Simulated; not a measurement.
# GaV4Se8, PBE: a self-consistent calculation at fixed positions

Program: an electronic-structure code (development build), plane waves with its own PAW datasets. The cell is strained, with displaced atoms. It was generated, and needn't be a real material.

## Input

Lengths are in Å, energies in eV and positions fractional. Keys for the starting density, mixing and convergence are left out.

```yaml
crystal:
  lattice:
    - [-0.029315, 5.054709, 5.051991]
    - [4.969901, -0.0076, 5.030276]
    - [4.974776, 5.037869, -0.012475]
  atoms:
    - { symbol: Ga, position: [0.025881, 0.004952, 0.987477] }
    - { symbol: V, position: [0.630162, 0.582363, 0.592566] }
    - { symbol: V, position: [0.208697, 0.608016, 0.584748] }
    - { symbol: V, position: [0.637749, 0.603151, 0.164911] }
    - { symbol: V, position: [0.636442, 0.204608, 0.586058] }
    - { symbol: Se, position: [0.392688, 0.361421, 0.355893] }
    - { symbol: Se, position: [0.868396, 0.386432, 0.360851] }
    - { symbol: Se, position: [0.406396, 0.348637, 0.901868] }
    - { symbol: Se, position: [0.335591, 0.939925, 0.349202] }
    - { symbol: Se, position: [0.882071, 0.814633, 0.873201] }
    - { symbol: Se, position: [0.39888, 0.901687, 0.833088] }
    - { symbol: Se, position: [0.855271, 0.881472, 0.416362] }
    - { symbol: Se, position: [0.869448, 0.384645, 0.872195] }
kpoints:
  mp_grid: { grid: [3, 3, 3], shift: [0.0, 0.5, 0.0] }
magnetization:
  spin_polarized: false
scf:
  occupations: { method: fermi_dirac }
  lower_state_search: "off"
hamiltonian:
  pseudopotentials: { kind: paw }
  xc: pbe
basis:
  ecutwfc: 420
```

## Result

- Free energy: -59191.0924 eV per cell, -4553.1610 eV per atom (its zero depends on the PAW datasets)
- Energy extrapolated to zero smearing: -59190.9633 eV per cell
- Valence electrons: 193
- k-points at the start of the run: 14
- Spin: not polarised

Electrons near each atom are the smooth valence density's integral over a sphere (radii in Å: Ga 1.40, V 1.40, Se 1.40). The spheres may overlap, only waves up to 11 Å⁻¹ are summed, and the values aren't ionic charges.

| Atom | Electrons |
|---|---|
| Ga 1 | 12.46 |
| V 2 | 12.48 |
| V 3 | 12.20 |
| V 4 | 12.57 |
| V 5 | 12.74 |
| Se 6 | 15.15 |
| Se 7 | 15.83 |
| Se 8 | 15.16 |
| Se 9 | 14.98 |
| Se 10 | 15.19 |
| Se 11 | 15.18 |
| Se 12 | 15.10 |
| Se 13 | 15.23 |

Long-wave Fourier components of the smooth valence density, as its integral over the cell times exp(-iG·r), in electrons:

| h k l | d, Å | Re | Im |
|---|---|---|---|
| 1 0 0 | 5.832 | -11.4 | 16.9 |
| 0 0 1 | 5.806 | -11.7 | 9.10 |
| 0 1 0 | 5.798 | -10.9 | 3.28 |
| 1 1 1 | 5.787 | -16.4 | -12.6 |
| 1 0 1 | 5.050 | 12.0 | -1.60 |
| 1 1 0 | 5.047 | 12.3 | -4.43 |
| 0 1 1 | 4.987 | 6.30 | 1.67 |
| 2 1 1 | 3.573 | 10.8 | -10.8 |
| 0 1 -1 | 3.567 | 13.5 | -1.17 |
| 1 0 -1 | 3.559 | 13.0 | -3.43 |
| 1 -1 0 | 3.557 | 12.0 | -24.1 |
| 1 1 2 | 3.540 | 14.8 | 7.05 |
| 1 2 1 | 3.535 | 18.5 | -12.0 |
| 2 0 1 | 3.049 | 28.8 | 18.1 |

This state isn't known to be the ground state.
